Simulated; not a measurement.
# NC4SH6F, r2SCAN: a self-consistent calculation at fixed positions

Program: an electronic-structure code (development build), plane waves with its own PAW datasets. The system is an isolated atom, molecule or cluster in a periodic box.

## Input

Lengths are in Å, energies in eV and positions fractional. Keys for the starting density, mixing and convergence are left out.

```yaml
crystal:
  lattice:
    - [12.061528, 0.0, 0.0]
    - [0.0, 12.67619, 0.0]
    - [0.0, 0.0, 14.581376]
  atoms:
    - { symbol: "N", position: [0.467286372, 0.585471388, 0.631640826] }
    - { symbol: C, position: [0.482216858, 0.553090271, 0.550567547] }
    - { symbol: C, position: [0.479924272, 0.439413437, 0.52413998] }
    - { symbol: C, position: [0.489231052, 0.429168879, 0.424143326] }
    - { symbol: C, position: [0.527226071, 0.532049853, 0.379851957] }
    - { symbol: S, position: [0.518588172, 0.635638584, 0.456872367] }
    - { symbol: H, position: [0.449473296, 0.537339065, 0.68324563] }
    - { symbol: F, position: [0.38292949, 0.393105346, 0.553645106] }
    - { symbol: H, position: [0.551046148, 0.391571005, 0.555122946] }
    - { symbol: H, position: [0.539799526, 0.364361416, 0.406794531] }
    - { symbol: H, position: [0.402443216, 0.41121854, 0.392387894] }
    - { symbol: H, position: [0.484130581, 0.546008728, 0.31675437] }
    - { symbol: H, position: [0.61707051, 0.519831175, 0.362649468] }
kpoints:
  mp_grid: { grid: [1, 1, 1], shift: [0.0, 0.0, 0.0] }
magnetization:
  spin_polarized: false
scf:
  occupations: { method: fermi_dirac }
  lower_state_search: "off"
hamiltonian:
  pseudopotentials: { kind: paw }
  xc: r2scan
basis:
  ecutwfc: 500
```

## Result

- Free energy: -3201.6224 eV per cell, -246.2786 eV per atom (its zero depends on the PAW datasets)
- Energy extrapolated to zero smearing: -3201.6224 eV per cell
- Valence electrons: 40
- k-points at the start of the run: 1
- Spin: not polarised

Electrons near each atom are the smooth valence density's integral over a sphere (radii in Å: N 1.02, C 1.06, S 1.32, H 0.66, F 0.96). The spheres may overlap, only waves up to 11 Å⁻¹ are summed, and the values aren't ionic charges.

| Atom | Electrons |
|---|---|
| N 1 | 5.46 |
| C 2 | 4.84 |
| C 3 | 4.99 |
| C 4 | 4.75 |
| C 5 | 4.64 |
| S 6 | 5.83 |
| H 7 | 1.00 |
| F 8 | 6.85 |
| H 9 | 0.83 |
| H 10 | 0.93 |
| H 11 | 0.79 |
| H 12 | 0.91 |
| H 13 | 0.85 |

Long-wave Fourier components of the smooth valence density, as its integral over the cell times exp(-iG·r), in electrons:

| h k l | d, Å | Re | Im |
|---|---|---|---|
| 0 0 1 | 14.581 | -33.3 | 0.31 |
| 0 1 0 | 12.676 | -32.9 | 0.40 |
| 1 0 0 | 12.062 | -36.1 | -5.35 |
| 0 1 1 | 9.567 | 27.0 | 0.46 |
| 0 1 -1 | 9.567 | 27.2 | 0.74 |
| 1 0 1 | 9.294 | 33.2 | 4.83 |
| 1 0 -1 | 9.294 | 26.6 | 4.77 |
| 1 1 0 | 8.738 | 26.6 | 2.94 |
| 1 -1 0 | 8.738 | 32.8 | 5.62 |
| 1 1 1 | 7.495 | -23.8 | -3.71 |
| 1 1 -1 | 7.495 | -19.2 | -3.37 |
| 1 -1 1 | 7.495 | -30.6 | -4.20 |
| 1 -1 -1 | 7.495 | -24.2 | -4.16 |
| 0 0 2 | 7.291 | 17.9 | -0.91 |

This state isn't known to be the ground state.
